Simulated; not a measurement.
# TlPr3, r2SCAN: a self-consistent calculation at fixed positions

Program: an electronic-structure code (development build), plane waves with its own PAW datasets. The cell matches entry 1538090 of the Crystallography Open Database, at 0.975 times its volume per atom.

## Input

Lengths are in Å, energies in eV and positions fractional. Keys for the starting density, mixing and convergence are left out.

```yaml
crystal:
  lattice:
    - [4.96792851, 0.0, 0.0]
    - [0.0, 4.96792851, 0.0]
    - [0.0, 0.0, 4.96792851]
  atoms:
    - { symbol: Tl, position: [0.0, 0.0, 0.0] }
    - { symbol: Pr, position: [0.0, 0.5, 0.5] }
    - { symbol: Pr, position: [0.5, 0.0, 0.5] }
    - { symbol: Pr, position: [0.5, 0.5, 0.0] }
kpoints:
  mp_grid: { grid: [4, 4, 4], shift: [0.5, 0.5, 0.5] }
magnetization:
  spin_polarized: true
scf:
  occupations: { method: fermi_dirac, width: 0.017 }
hamiltonian:
  pseudopotentials: { kind: paw }
  xc: r2scan
basis:
  ecutwfc: 500
```

## Result

- Free energy: -32306.1838 eV per cell, -8076.5460 eV per atom (its zero depends on the PAW datasets)
- Energy extrapolated to zero smearing: -32306.1835 eV per cell
- Valence electrons: 52
- k-points at the start of the run: 32 (the crystal's symmetry wasn't imposed)
- Spin: collinear
- Total spin moment of the cell: about 8.2 μB

Electrons near each atom are the smooth valence density's integral over a sphere (radii in Å: Tl 1.40, Pr 1.40). The spheres may overlap, only waves up to 11 Å⁻¹ are summed, and the values aren't ionic charges. The spin moments are the program's own, from other spheres that don't overlap.

| Atom | Electrons | Spin moment, μB |
|---|---|---|
| Tl 1 | 11.43 | -0.17 |
| Pr 2 | 10.52 | 2.60 |
| Pr 3 | 10.52 | 2.60 |
| Pr 4 | 10.52 | 2.60 |

Long-wave Fourier components of the smooth valence density, as its integral over the cell times exp(-iG·r), in electrons:

| h k l | d, Å | Re | Im |
|---|---|---|---|
| 0 0 1 | 4.968 | 0.96 | 0.00 |
| 0 1 0 | 4.968 | 0.96 | 0.00 |
| 1 0 0 | 4.968 | 0.96 | 0.00 |
| 0 1 1 | 3.513 | 1.39 | 0.00 |
| 0 1 -1 | 3.513 | 1.39 | 0.00 |
| 1 0 1 | 3.513 | 1.39 | 0.00 |
| 1 0 -1 | 3.513 | 1.39 | 0.00 |
| 1 1 0 | 3.513 | 1.39 | 0.00 |
| 1 -1 0 | 3.513 | 1.39 | 0.00 |
| 1 1 1 | 2.868 | 22.3 | 0.00 |
| 1 1 -1 | 2.868 | 22.3 | 0.00 |
| 1 -1 1 | 2.868 | 22.3 | 0.00 |
| 1 -1 -1 | 2.868 | 22.3 | 0.00 |
| 0 0 2 | 2.484 | 17.9 | 0.00 |

This state isn't known to be the ground state. An open f shell has many self-consistent states, and a run often ends in a higher one.
